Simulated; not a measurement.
# Zr2N2, r2SCAN: a self-consistent calculation at fixed positions

Program: an electronic-structure code (development build), plane waves with its own PAW datasets. The cell is strained, with displaced atoms. It was generated, and needn't be a real material.

## Input

Lengths are in Å, energies in eV and positions fractional. Keys for the starting density, mixing and convergence are left out.

```yaml
crystal:
  lattice:
    - [-2.325915, -0.018864, 2.326875]
    - [2.317474, 0.019394, 2.318434]
    - [0.038258, 4.695316, 0.00053]
  atoms:
    - { symbol: Zr, position: [0.007687, 0.987843, 0.958062] }
    - { symbol: Zr, position: [0.555685, 0.526609, 0.459275] }
    - { symbol: "N", position: [0.963955, 0.001189, 0.497493] }
    - { symbol: "N", position: [0.479215, 0.492826, 0.002238] }
kpoints:
  mp_grid: { grid: [6, 6, 4], shift: [0.5, 0.5, 0.0] }
magnetization:
  spin_polarized: false
scf:
  occupations: { method: fermi_dirac }
  lower_state_search: "off"
hamiltonian:
  pseudopotentials: { kind: paw }
  xc: r2scan
basis:
  ecutwfc: 500
```

## Result

- Free energy: -9166.5670 eV per cell, -2291.6417 eV per atom (its zero depends on the PAW datasets)
- Energy extrapolated to zero smearing: -9166.5409 eV per cell
- Valence electrons: 34
- k-points at the start of the run: 72
- Spin: not polarised

Electrons near each atom are the smooth valence density's integral over a sphere (radii in Å: Zr 1.40, N 1.02). The spheres may overlap, only waves up to 11 Å⁻¹ are summed, and the values aren't ionic charges.

| Atom | Electrons |
|---|---|
| Zr 1 | 10.25 |
| Zr 2 | 10.38 |
| N 3 | 5.03 |
| N 4 | 4.97 |

Long-wave Fourier components of the smooth valence density, as the integral over the cell of the density times exp(-iG·r), in electrons:

| h k l | d, Å | Re | Im |
|---|---|---|---|
| 0 0 1 | 4.695 | -0.02 | -0.06 |
| 1 0 0 | 3.290 | 0.33 | 2.31 |
| 0 1 0 | 3.278 | 0.06 | 1.40 |
| 1 0 -1 | 2.709 | 3.02 | -5.76 |
| 0 1 1 | 2.703 | 3.72 | 2.09 |
| 1 0 1 | 2.680 | 3.96 | -0.53 |
| 0 1 -1 | 2.673 | 3.43 | -3.20 |
| 0 0 2 | 2.347 | 12.7 | 4.21 |
| 1 1 0 | 2.323 | 13.0 | -0.89 |
| 1 -1 0 | 2.321 | 13.5 | -0.43 |
| 1 -1 -1 | 2.095 | 0.08 | -0.10 |
| 1 1 1 | 2.082 | 0.01 | 1.66 |
| 1 1 -1 | 2.082 | 0.84 | 1.55 |
| 1 -1 1 | 2.067 | 0.01 | -0.19 |

This state isn't known to be the ground state.
